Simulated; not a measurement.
# Pr2Au2K2O6, PBE: a self-consistent calculation at fixed positions

Program: an electronic-structure code (development build), plane waves with its own PAW datasets. The cell is a known structure type with other elements put in, then strained and with its atoms displaced. It was generated, and needn't be a real material.

## Input

Lengths are in Å, energies in eV and positions fractional. Keys for the starting density, mixing and convergence are left out.

```yaml
crystal:
  lattice:
    - [0.004848, 3.964829, -0.003117]
    - [6.610553, -1.974291, -0.015612]
    - [1.944642, 0.007981, -7.156564]
  atoms:
    - { symbol: Pr, position: [0.642469, 0.28375, 0.913028] }
    - { symbol: Pr, position: [0.323099, 0.69045, 0.066789] }
    - { symbol: Au, position: [0.019522, 0.999901, 0.235935] }
    - { symbol: Au, position: [0.972255, 0.984734, 0.768182] }
    - { symbol: K, position: [0.362296, 0.71482, 0.559748] }
    - { symbol: K, position: [0.645464, 0.279045, 0.418183] }
    - { symbol: O, position: [0.871714, 0.682647, 0.878033] }
    - { symbol: O, position: [0.162733, 0.319124, 0.135915] }
    - { symbol: O, position: [0.533752, 0.99846, 0.807555] }
    - { symbol: O, position: [0.486733, 0.006727, 0.203681] }
    - { symbol: O, position: [0.190716, 0.286902, 0.743264] }
    - { symbol: O, position: [0.891112, 0.71268, 0.287095] }
kpoints:
  mp_grid: { grid: [5, 3, 3], shift: [0.5, 0.5, 0.0] }
magnetization:
  spin_polarized: false
scf:
  occupations: { method: fermi_dirac }
  lower_state_search: "off"
hamiltonian:
  pseudopotentials: { kind: paw }
  xc: pbe
basis:
  ecutwfc: 420
```

## Result

- Free energy: -46649.0875 eV per cell, -3887.4240 eV per atom (its zero depends on the PAW datasets)
- Energy extrapolated to zero smearing: -46648.6258 eV per cell
- Valence electrons: 118
- k-points at the start of the run: 23
- Spin: not polarised

Electrons near each atom are the smooth valence density's integral over a sphere (radii in Å: Pr 1.40, Au 1.40, K 1.40, O 0.95). The spheres may overlap, only waves up to 11 Å⁻¹ are summed, and the values aren't ionic charges.

| Atom | Electrons |
|---|---|
| Pr 1 | 10.60 |
| Pr 2 | 10.53 |
| Au 3 | 18.72 |
| Au 4 | 18.70 |
| K 5 | 7.89 |
| K 6 | 7.90 |
| O 7 | 5.72 |
| O 8 | 5.66 |
| O 9 | 5.88 |
| O 10 | 5.80 |
| O 11 | 5.72 |
| O 12 | 5.75 |

Long-wave Fourier components of the smooth valence density, as its integral over the cell times exp(-iG·r), in electrons:

| h k l | d, Å | Re | Im |
|---|---|---|---|
| 0 0 1 | 7.152 | 18.6 | -0.18 |
| 0 1 0 | 6.377 | 28.6 | 0.90 |
| 0 1 1 | 5.544 | 5.65 | -0.45 |
| 0 1 -1 | 4.235 | -1.76 | -1.12 |
| 1 0 0 | 3.788 | 13.7 | -1.55 |
| 1 -1 0 | 3.784 | 11.2 | -2.24 |
| 0 0 2 | 3.576 | -28.4 | 5.11 |
| 0 1 2 | 3.545 | -27.3 | 3.94 |
| 1 0 1 | 3.464 | -1.77 | -3.32 |
| 1 -1 -1 | 3.457 | 4.55 | -1.66 |
| 0 2 1 | 3.250 | -0.94 | -1.50 |
| 1 -1 1 | 3.243 | -3.24 | 1.66 |
| 1 0 -1 | 3.242 | 6.87 | 0.70 |
| 0 2 0 | 3.188 | -0.79 | 0.06 |

This state isn't known to be the ground state.
